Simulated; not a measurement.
# Cr2F4H4, r2SCAN +U: a self-consistent calculation at fixed positions

Program: an electronic-structure code (development build), plane waves with its own PAW datasets. The cell is a known structure type with other elements put in, at an estimated volume. It was generated, and needn't be a real material.

## Input

Lengths are in Å, energies in eV and positions fractional. Keys for the starting density, mixing and convergence are left out.

```yaml
crystal:
  lattice:
    - [1.61522106, 2.79764297, 0.0]
    - [-3.23044211, 5.59528595, 0.0]
    - [0.0, 0.0, 4.90015531]
  atoms:
    - { symbol: Cr, position: [0.0, 0.0, 0.0] }
    - { symbol: Cr, position: [0.0, 0.5, 0.0] }
    - { symbol: F, position: [0.3333, 0.1667, 0.2216] }
    - { symbol: F, position: [0.3333, 0.6667, 0.2216] }
    - { symbol: F, position: [0.6667, 0.3333, 0.7784] }
    - { symbol: F, position: [0.6667, 0.8333, 0.7784] }
    - { symbol: H, position: [0.3333, 0.1667, 0.4303] }
    - { symbol: H, position: [0.3333, 0.6667, 0.4303] }
    - { symbol: H, position: [0.6667, 0.3333, 0.5697] }
    - { symbol: H, position: [0.6667, 0.8333, 0.5697] }
kpoints:
  mp_grid: { grid: [6, 3, 4], shift: [0.0, 0.5, 0.0] }
magnetization:
  spin_polarized: true
scf:
  occupations: { method: fermi_dirac }
hamiltonian:
  pseudopotentials: { kind: paw }
  xc: r2scan
  hubbard:
    projectors: all-electron-ortho-atomic
    sites: [{ species: Cr, l: d, u_eff: 2.34 }]
basis:
  ecutwfc: 500
```

## Result

- Free energy: -10058.8587 eV per cell, -1005.8859 eV per atom (its zero depends on the PAW datasets)
- Energy extrapolated to zero smearing: -10058.8332 eV per cell
- Valence electrons: 60
- k-points at the start of the run: 38 (the crystal's symmetry wasn't imposed)
- Spin: collinear
- Total spin moment of the cell: about 0.0 μB

Electrons near each atom are the smooth valence density's integral over a sphere (radii in Å: Cr 1.40, F 0.96, H 0.66). The spheres may overlap, only waves up to 11 Å⁻¹ are summed, and the values aren't ionic charges. The spin moments are the program's own, from other spheres that don't overlap.

| Atom | Electrons | Spin moment, μB |
|---|---|---|
| Cr 1 | 13.36 | -3.78 |
| Cr 2 | 13.36 | 3.78 |
| F 3 | 6.88 | -0.01 |
| F 4 | 6.88 | 0.01 |
| F 5 | 6.88 | 0.01 |
| F 6 | 6.88 | -0.01 |
| H 7 | 0.88 | -0.01 |
| H 8 | 0.88 | 0.01 |
| H 9 | 0.88 | 0.01 |
| H 10 | 0.88 | -0.01 |

Long-wave Fourier components of the smooth valence density, as its integral over the cell times exp(-iG·r), in electrons:

| h k l | d, Å | Re | Im |
|---|---|---|---|
| 0 0 1 | 4.900 | 25.3 | 0.00 |
| 0 2 0 | 2.798 | 6.98 | 0.00 |
| 1 0 0 | 2.798 | 7.00 | 0.00 |
| 1 2 0 | 2.798 | 7.00 | 0.00 |
| 0 0 2 | 2.450 | -0.28 | 0.00 |
| 0 2 1 | 2.430 | -1.18 | 0.00 |
| 0 2 -1 | 2.430 | 32.3 | 0.00 |
| 1 0 1 | 2.430 | -1.18 | 0.00 |
| 1 0 -1 | 2.430 | 32.4 | 0.00 |
| 1 2 1 | 2.430 | 32.4 | 0.00 |
| 1 2 -1 | 2.430 | -1.18 | 0.00 |
| 0 2 2 | 1.843 | 15.4 | 0.00 |
| 0 2 -2 | 1.843 | 22.8 | 0.00 |
| 1 0 2 | 1.843 | 15.4 | 0.00 |

This state isn't known to be the ground state.
